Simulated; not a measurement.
# Rb2NaVCl6, a composed functional: a self-consistent calculation at fixed positions

Program: an electronic-structure code (development build), plane waves with its own PAW datasets. The cell is a known structure type with other elements put in, at an estimated volume. It was generated, and needn't be a real material.

## Input

Lengths are in Å, energies in eV and positions fractional. Keys for the starting density, mixing and convergence are left out.

```yaml
crystal:
  lattice:
    - [0.0, 5.11611503, 5.11611503]
    - [5.11611503, 0.0, 5.11611503]
    - [5.11611503, 5.11611503, 0.0]
  atoms:
    - { symbol: Rb, position: [0.25, 0.25, 0.25] }
    - { symbol: Rb, position: [0.75, 0.75, 0.75] }
    - { symbol: Na, position: [0.5, 0.5, 0.5] }
    - { symbol: V, position: [0.0, 0.0, 0.0] }
    - { symbol: Cl, position: [0.23135, 0.76865, 0.76865] }
    - { symbol: Cl, position: [0.76865, 0.23135, 0.76865] }
    - { symbol: Cl, position: [0.76865, 0.23135, 0.23135] }
    - { symbol: Cl, position: [0.23135, 0.76865, 0.23135] }
    - { symbol: Cl, position: [0.76865, 0.76865, 0.23135] }
    - { symbol: Cl, position: [0.23135, 0.23135, 0.76865] }
kpoints:
  mp_grid: { grid: [3, 3, 3], shift: [0.0, 0.0, 0.0] }
magnetization:
  spin_polarized: false
scf:
  occupations: { method: fermi_dirac }
  lower_state_search: "off"
hamiltonian:
  pseudopotentials: { kind: paw }
  xc: { exchange: { b88: 0.51, rpw86: 0.49 }, correlation: pbe }
basis:
  ecutwfc: 420
```

## Result

- Free energy: -17552.0504 eV per cell, -1755.2050 eV per atom (its zero depends on the PAW datasets)
- Energy extrapolated to zero smearing: -17551.8735 eV per cell
- Valence electrons: 82
- k-points at the start of the run: 4
- Spin: not polarised

Electrons near each atom are the smooth valence density's integral over a sphere (radii in Å: Rb 1.40, Na 1.40, V 1.40, Cl 1.28). The spheres may overlap, only waves up to 11 Å⁻¹ are summed, and the values aren't ionic charges.

| Atom | Electrons |
|---|---|
| Rb 1 | 7.43 |
| Rb 2 | 7.43 |
| Na 3 | 8.27 |
| V 4 | 12.19 |
| Cl 5 | 6.25 |
| Cl 6 | 6.25 |
| Cl 7 | 6.25 |
| Cl 8 | 6.25 |
| Cl 9 | 6.25 |
| Cl 10 | 6.25 |

Long-wave Fourier components of the smooth valence density, as its integral over the cell times exp(-iG·r), in electrons:

| h k l | d, Å | Re | Im |
|---|---|---|---|
| 0 0 1 | 5.908 | 7.35 | 0.00 |
| 0 1 0 | 5.908 | 7.35 | 0.00 |
| 1 0 0 | 5.908 | 7.35 | 0.00 |
| 1 1 1 | 5.908 | 7.35 | 0.00 |
| 0 1 1 | 5.116 | 16.9 | 0.00 |
| 1 0 1 | 5.116 | 16.9 | 0.00 |
| 1 1 0 | 5.116 | 16.9 | 0.00 |
| 0 1 -1 | 3.618 | 18.1 | 0.00 |
| 1 0 -1 | 3.618 | 18.1 | 0.00 |
| 1 1 2 | 3.618 | 18.1 | 0.00 |
| 1 2 1 | 3.618 | 18.1 | 0.00 |
| 1 -1 0 | 3.618 | 18.1 | 0.00 |
| 2 1 1 | 3.618 | 18.1 | 0.00 |
| 0 1 2 | 3.085 | 0.87 | 0.00 |

This state isn't known to be the ground state.
